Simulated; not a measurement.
# Co2O2, PBE: a self-consistent calculation at fixed positions

Program: an electronic-structure code (development build), plane waves with its own PAW datasets. The cell is a known structure type with other elements put in, at an estimated volume. It was generated, and needn't be a real material.

## Input

Lengths are in Å, energies in eV and positions fractional. Keys for the starting density, mixing and convergence are left out.

```yaml
crystal:
  lattice:
    - [4.33721438, 2.16860719, 2.16860719]
    - [2.16860719, 4.33721438, 2.16860719]
    - [2.16860719, 2.16860719, 4.33721438]
  atoms:
    - { symbol: Co, position: [0.0, 0.0, 0.0], spin: 3.0 }
    - { symbol: Co, position: [0.5, 0.5, 0.5], spin: -3.0 }
    - { symbol: O, position: [0.25, 0.25, 0.25] }
    - { symbol: O, position: [0.75, 0.75, 0.75] }
kpoints:
  mp_grid: { grid: [7, 7, 7], shift: [0.5, 0.5, 0.5] }
magnetization:
  spin_polarized: true
scf:
  occupations: { method: fermi_dirac, width: 0.0408 }
hamiltonian:
  pseudopotentials: { kind: paw }
  xc: pbe
basis:
  ecutwfc: 420
```

## Result

- Free energy: -11384.4016 eV per cell, -2846.1004 eV per atom (its zero depends on the PAW datasets)
- Energy extrapolated to zero smearing: -11384.3918 eV per cell
- Valence electrons: 46
- k-points at the start of the run: 44
- Spin: collinear
- Total spin moment of the cell: about 0.0 μB

Electrons near each atom are the smooth valence density's integral over a sphere (radii in Å: Co 1.39, O 0.95). The spheres may overlap, only waves up to 11 Å⁻¹ are summed, and the values aren't ionic charges. The spin moments are the program's own, from other spheres that don't overlap.

| Atom | Electrons | Spin moment, μB |
|---|---|---|
| Co 1 | 16.34 | 2.40 |
| Co 2 | 16.34 | -2.40 |
| O 3 | 5.69 | 0.00 |
| O 4 | 5.69 | 0.00 |

Long-wave Fourier components of the smooth valence density, as its integral over the cell times exp(-iG·r), in electrons:

| h k l | d, Å | Re | Im |
|---|---|---|---|
| 0 1 1 | 2.504 | 14.8 | 0.00 |
| 1 0 1 | 2.504 | 14.8 | 0.00 |
| 1 1 0 | 2.504 | 14.8 | 0.00 |
| 2 2 2 | 2.504 | 14.9 | 0.00 |
| 1 2 1 | 2.169 | 27.1 | 0.00 |
| 1 1 2 | 2.169 | 27.1 | 0.00 |
| 2 1 1 | 2.169 | 27.1 | 0.00 |
| 0 1 -1 | 1.533 | 18.3 | 0.00 |
| 1 0 -1 | 1.533 | 18.3 | 0.00 |
| 1 -1 0 | 1.533 | 18.3 | 0.00 |
| 2 3 3 | 1.533 | 18.5 | 0.00 |
| 3 3 2 | 1.533 | 18.5 | 0.00 |
| 3 2 3 | 1.533 | 18.5 | 0.00 |
| 0 2 0 | 1.308 | 9.16 | 0.00 |

This state isn't known to be the ground state.
